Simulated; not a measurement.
# Ba2CaTiO6, LDA: a self-consistent calculation at fixed positions

Program: an electronic-structure code (development build), plane waves with its own PAW datasets. The cell is a known structure type with other elements put in, then strained and with its atoms displaced. It was generated, and needn't be a real material.

## Input

Lengths are in Å, energies in eV and positions fractional. Keys for the starting density, mixing and convergence are left out.

```yaml
crystal:
  lattice:
    - [0.148434, 5.898937, -0.023315]
    - [5.889124, 0.148434, -0.10951]
    - [3.096258, 3.040181, -4.26056]
  atoms:
    - { symbol: Ba, position: [0.743363, 0.251972, 0.502647] }
    - { symbol: Ba, position: [0.249921, 0.750588, 0.499594] }
    - { symbol: Ca, position: [0.001729, 0.999838, 0.004842] }
    - { symbol: Ti, position: [0.485753, 0.498033, 0.008122] }
    - { symbol: O, position: [0.270161, 0.269638, 0.455276] }
    - { symbol: O, position: [0.722392, 0.720533, 0.548335] }
    - { symbol: O, position: [0.282051, 0.264014, 0.99318] }
    - { symbol: O, position: [0.262148, 0.719223, 0.99756] }
    - { symbol: O, position: [0.710803, 0.730764, 0.010131] }
    - { symbol: O, position: [0.749918, 0.283622, 0.998657] }
kpoints:
  mp_grid: { grid: [4, 4, 4], shift: [0.5, 0.0, 0.0] }
magnetization:
  spin_polarized: false
scf:
  occupations: { method: gaussian, width: 0.0194 }
  lower_state_search: "off"
hamiltonian:
  pseudopotentials: { kind: paw }
  xc: lda
basis:
  ecutwfc: 420
```

## Result

- Free energy: -19124.9422 eV per cell, -1912.4942 eV per atom (its zero depends on the PAW datasets)
- Energy extrapolated to zero smearing: -19124.9396 eV per cell
- Valence electrons: 78
- k-points at the start of the run: 32
- Spin: not polarised

Electrons near each atom are the smooth valence density's integral over a sphere (radii in Å: Ba 1.40, Ca 1.40, Ti 1.40, O 0.95). The spheres may overlap, only waves up to 11 Å⁻¹ are summed, and the values aren't ionic charges.

| Atom | Electrons |
|---|---|
| Ba 1 | 7.35 |
| Ba 2 | 7.35 |
| Ca 3 | 8.91 |
| Ti 4 | 12.59 |
| O 5 | 5.60 |
| O 6 | 5.57 |
| O 7 | 5.59 |
| O 8 | 5.65 |
| O 9 | 5.56 |
| O 10 | 5.57 |

Long-wave Fourier components of the smooth valence density, as its integral over the cell times exp(-iG·r), in electrons:

| h k l | d, Å | Re | Im |
|---|---|---|---|
| 0 1 1 | 4.900 | -5.91 | 0.10 |
| 1 0 1 | 4.836 | -5.42 | -0.71 |
| 1 0 0 | 4.807 | -6.46 | -1.02 |
| 0 1 0 | 4.733 | -6.81 | -0.17 |
| 1 1 1 | 4.271 | 15.8 | -0.10 |
| 0 0 1 | 4.192 | 16.0 | -0.46 |
| 1 -1 0 | 4.062 | 15.8 | 0.56 |
| 1 1 2 | 3.040 | 11.4 | -1.06 |
| 1 -1 -1 | 2.948 | 10.9 | 1.73 |
| 2 0 1 | 2.947 | 11.1 | 1.46 |
| 1 1 0 | 2.946 | 11.2 | -0.44 |
| 0 2 1 | 2.940 | 11.2 | -0.20 |
| 1 -1 1 | 2.887 | 10.7 | 0.36 |
| 1 2 2 | 2.585 | -2.79 | -0.27 |

This state isn't known to be the ground state.
